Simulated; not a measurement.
# Nd2Co2SiC, PBE: a self-consistent calculation at fixed positions

Program: an electronic-structure code (development build), plane waves with its own PAW datasets. The cell matches entry 4338729 of the Crystallography Open Database, at 0.996 times its volume per atom.

## Input

Lengths are in Å, energies in eV and positions fractional. Keys for the starting density, mixing and convergence are left out.

```yaml
crystal:
  lattice:
    - [-1.9863659, 3.04296476, 4.44560474]
    - [1.9863659, -3.04296476, 4.44560474]
    - [1.9863659, 3.04296476, -4.44560474]
  atoms:
    - { symbol: Nd, position: [0.30941, 0.80941, 0.5], spin: -3.0 }
    - { symbol: Nd, position: [0.69059, 0.19059, 0.5], spin: -3.0 }
    - { symbol: Co, position: [0.7949, 0.5, 0.2949], spin: 3.0 }
    - { symbol: Co, position: [0.2051, 0.5, 0.7051], spin: 3.0 }
    - { symbol: Si, position: [0.0, 0.0, 0.0] }
    - { symbol: C, position: [0.5, 0.5, 0.0] }
kpoints:
  mp_grid: { grid: [4, 5, 5], shift: [0.0, 0.0, 0.0] }
magnetization:
  spin_polarized: true
scf:
  occupations: { method: fermi_dirac, width: 0.0832 }
  lower_state_search: "off"
hamiltonian:
  pseudopotentials: { kind: paw }
  xc: pbe
basis:
  ecutwfc: 420
```

## Result

- Free energy: -25803.8157 eV per cell, -4300.6360 eV per atom (its zero depends on the PAW datasets)
- Energy extrapolated to zero smearing: -25803.7097 eV per cell
- Valence electrons: 70
- k-points at the start of the run: 51
- Spin: collinear
- Total spin moment of the cell: about -6.9 μB

Electrons near each atom are the smooth valence density's integral over a sphere (radii in Å: Nd 1.40, Co 1.39, Si 1.40, C 1.06). The spheres may overlap, only waves up to 11 Å⁻¹ are summed, and the values aren't ionic charges. The spin moments are the program's own, from other spheres that don't overlap.

| Atom | Electrons | Spin moment, μB |
|---|---|---|
| Nd 1 | 11.59 | -3.16 |
| Nd 2 | 11.59 | -3.16 |
| Co 3 | 17.24 | 0.04 |
| Co 4 | 17.24 | 0.04 |
| Si 5 | 3.52 | 0.01 |
| C 6 | 3.97 | 0.01 |

Long-wave Fourier components of the smooth valence density, as its integral over the cell times exp(-iG·r), in electrons:

| h k l | d, Å | Re | Im |
|---|---|---|---|
| 0 1 -1 | 5.022 | 0.15 | 0.00 |
| 1 0 0 | 5.022 | 0.15 | 0.00 |
| 1 1 -1 | 4.446 | 21.0 | 0.00 |
| 1 0 -1 | 3.627 | -22.7 | 0.00 |
| 0 1 0 | 3.627 | -22.7 | 0.00 |
| 0 0 1 | 3.327 | -18.2 | 0.00 |
| 1 -1 0 | 3.327 | -18.2 | 0.00 |
| 1 -1 1 | 3.043 | -4.53 | 0.00 |
| 1 2 -2 | 2.665 | 15.3 | 0.00 |
| 2 1 -1 | 2.665 | 15.3 | 0.00 |
| 1 1 0 | 2.663 | 4.44 | 0.00 |
| 1 1 -2 | 2.663 | 4.43 | 0.00 |
| 2 0 -1 | 2.663 | 4.44 | 0.00 |
| 0 2 -1 | 2.663 | 4.43 | 0.00 |

This state isn't known to be the ground state. An open f shell has many self-consistent states, and a run often ends in a higher one.
